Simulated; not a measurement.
# WSr2O6Co, r2SCAN: a self-consistent calculation at fixed positions

Program: an electronic-structure code (development build), plane waves with its own PAW datasets. The cell is strained, with displaced atoms. It was generated, and needn't be a real material.

## Input

Lengths are in Å, energies in eV and positions fractional. Keys for the starting density, mixing and convergence are left out.

```yaml
crystal:
  lattice:
    - [0.000234, 4.025687, 4.025803]
    - [4.025823, 0.000146, 4.025891]
    - [4.025714, 4.025667, 0.000254]
  atoms:
    - { symbol: W, position: [0.028766, 0.03531, 0.995705] }
    - { symbol: Sr, position: [0.201937, 0.226592, 0.313622] }
    - { symbol: Sr, position: [0.753347, 0.772957, 0.740178] }
    - { symbol: O, position: [0.731737, 0.247202, 0.250978] }
    - { symbol: O, position: [0.232327, 0.73962, 0.277558] }
    - { symbol: O, position: [0.263912, 0.800929, 0.738424] }
    - { symbol: O, position: [0.706207, 0.270502, 0.757709] }
    - { symbol: O, position: [0.245201, 0.269107, 0.777151] }
    - { symbol: O, position: [0.747983, 0.728551, 0.265429] }
    - { symbol: Co, position: [0.528812, 0.453404, 0.490331] }
kpoints:
  mp_grid: { grid: [4, 4, 4], shift: [0.0, 0.0, 0.0] }
magnetization:
  spin_polarized: false
scf:
  occupations: { method: fermi_dirac }
  lower_state_search: "off"
hamiltonian:
  pseudopotentials: { kind: paw }
  xc: r2scan
basis:
  ecutwfc: 500
```

## Result

- Free energy: -26057.0986 eV per cell, -2605.7099 eV per atom (its zero depends on the PAW datasets)
- Energy extrapolated to zero smearing: -26057.0217 eV per cell
- Valence electrons: 87
- k-points at the start of the run: 36
- Spin: not polarised

Electrons near each atom are the smooth valence density's integral over a sphere (radii in Å: W 1.40, Sr 1.40, O 0.95, Co 1.39). The spheres may overlap, only waves up to 11 Å⁻¹ are summed, and the values aren't ionic charges.

| Atom | Electrons |
|---|---|
| W 1 | 13.01 |
| Sr 2 | 8.05 |
| Sr 3 | 8.01 |
| O 4 | 5.81 |
| O 5 | 5.70 |
| O 6 | 5.69 |
| O 7 | 5.68 |
| O 8 | 5.82 |
| O 9 | 5.63 |
| Co 10 | 17.51 |

Long-wave Fourier components of the smooth valence density, as the integral over the cell of the density times exp(-iG·r), in electrons:

| h k l | d, Å | Re | Im |
|---|---|---|---|
| 1 1 1 | 4.649 | -5.74 | -5.99 |
| 0 1 0 | 4.648 | -2.75 | -6.51 |
| 1 0 0 | 4.648 | -4.14 | 1.07 |
| 0 0 1 | 4.648 | -8.28 | -0.15 |
| 1 1 0 | 4.026 | 20.7 | -3.79 |
| 0 1 1 | 4.026 | 20.3 | 3.61 |
| 1 0 1 | 4.026 | 21.2 | -4.31 |
| 1 2 1 | 2.847 | 17.4 | 4.45 |
| 2 1 1 | 2.847 | 17.4 | -4.92 |
| 1 1 2 | 2.847 | 17.6 | -2.01 |
| 0 1 -1 | 2.846 | 17.4 | -1.01 |
| 1 -1 0 | 2.846 | 17.7 | -7.36 |
| 1 0 -1 | 2.846 | 17.0 | -0.47 |
| 2 2 1 | 2.428 | 1.21 | -7.91 |

This state isn't known to be the ground state. Spin polarisation was switched off, and a magnetic state may lie much lower.
